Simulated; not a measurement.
# SnCH3, PBE: a self-consistent calculation at fixed positions

Program: an electronic-structure code (development build), plane waves with its own PAW datasets. The system is an isolated atom, molecule or cluster in a periodic box.

## Input

Lengths are in Å, energies in eV and positions fractional. Keys for the starting density, mixing and convergence are left out.

```yaml
crystal:
  lattice:
    - [13.689558, 0.0, 0.0]
    - [0.0, 11.604783, 0.0]
    - [0.0, 0.0, 12.552678]
  atoms:
    - { symbol: Sn, position: [0.465589171, 0.484555202, 0.484404115] }
    - { symbol: C, position: [0.576756111, 0.532754753, 0.385932539], spin: 1.0 }
    - { symbol: H, position: [0.477605553, 0.495151638, 0.614067461] }
    - { symbol: H, position: [0.363931749, 0.435283168, 0.432736537] }
    - { symbol: H, position: [0.636068251, 0.564716832, 0.428825794] }
kpoints:
  mp_grid: { grid: [1, 1, 1], shift: [0.0, 0.0, 0.0] }
magnetization:
  spin_polarized: true
scf:
  occupations: { method: fermi_dirac }
hamiltonian:
  pseudopotentials: { kind: paw }
  xc: pbe
basis:
  ecutwfc: 420
```

## Result

- Free energy: -6316.7206 eV per cell, -1263.3441 eV per atom (its zero depends on the PAW datasets)
- Energy extrapolated to zero smearing: -6316.7101 eV per cell
- Valence electrons: 21
- k-points at the start of the run: 1
- Spin: collinear
- Total spin moment of the cell: about 1.0 μB

Electrons near each atom are the smooth valence density's integral over a sphere (radii in Å: Sn 1.40, C 1.06, H 0.66). The spheres may overlap, only waves up to 11 Å⁻¹ are summed, and the values aren't ionic charges. The spin moments are the program's own, from other spheres that don't overlap.

| Atom | Electrons | Spin moment, μB |
|---|---|---|
| Sn 1 | 12.60 | 0.00 |
| C 2 | 3.69 | 0.19 |
| H 3 | 0.67 | 0.04 |
| H 4 | 0.68 | 0.00 |
| H 5 | 0.92 | 0.01 |

Long-wave Fourier components of the smooth valence density, as its integral over the cell times exp(-iG·r), in electrons:

| h k l | d, Å | Re | Im |
|---|---|---|---|
| 1 0 0 | 13.690 | -18.9 | -1.15 |
| 0 0 1 | 12.553 | -18.8 | -4.18 |
| 0 1 0 | 11.605 | -19.8 | -0.52 |
| 1 0 1 | 9.252 | 18.0 | 4.98 |
| 1 0 -1 | 9.252 | 16.0 | -1.94 |
| 1 1 0 | 8.852 | 16.8 | 1.67 |
| 1 -1 0 | 8.852 | 19.1 | 0.60 |
| 0 1 1 | 8.521 | 18.1 | 4.55 |
| 0 1 -1 | 8.521 | 17.3 | -3.17 |
| 1 1 1 | 7.234 | -16.4 | -4.89 |
| 1 1 -1 | 7.234 | -13.8 | 0.58 |
| 1 -1 1 | 7.234 | -17.7 | -4.48 |
| 1 -1 -1 | 7.234 | -16.5 | 2.87 |
| 2 0 0 | 6.845 | 13.9 | 2.34 |

This state isn't known to be the ground state.
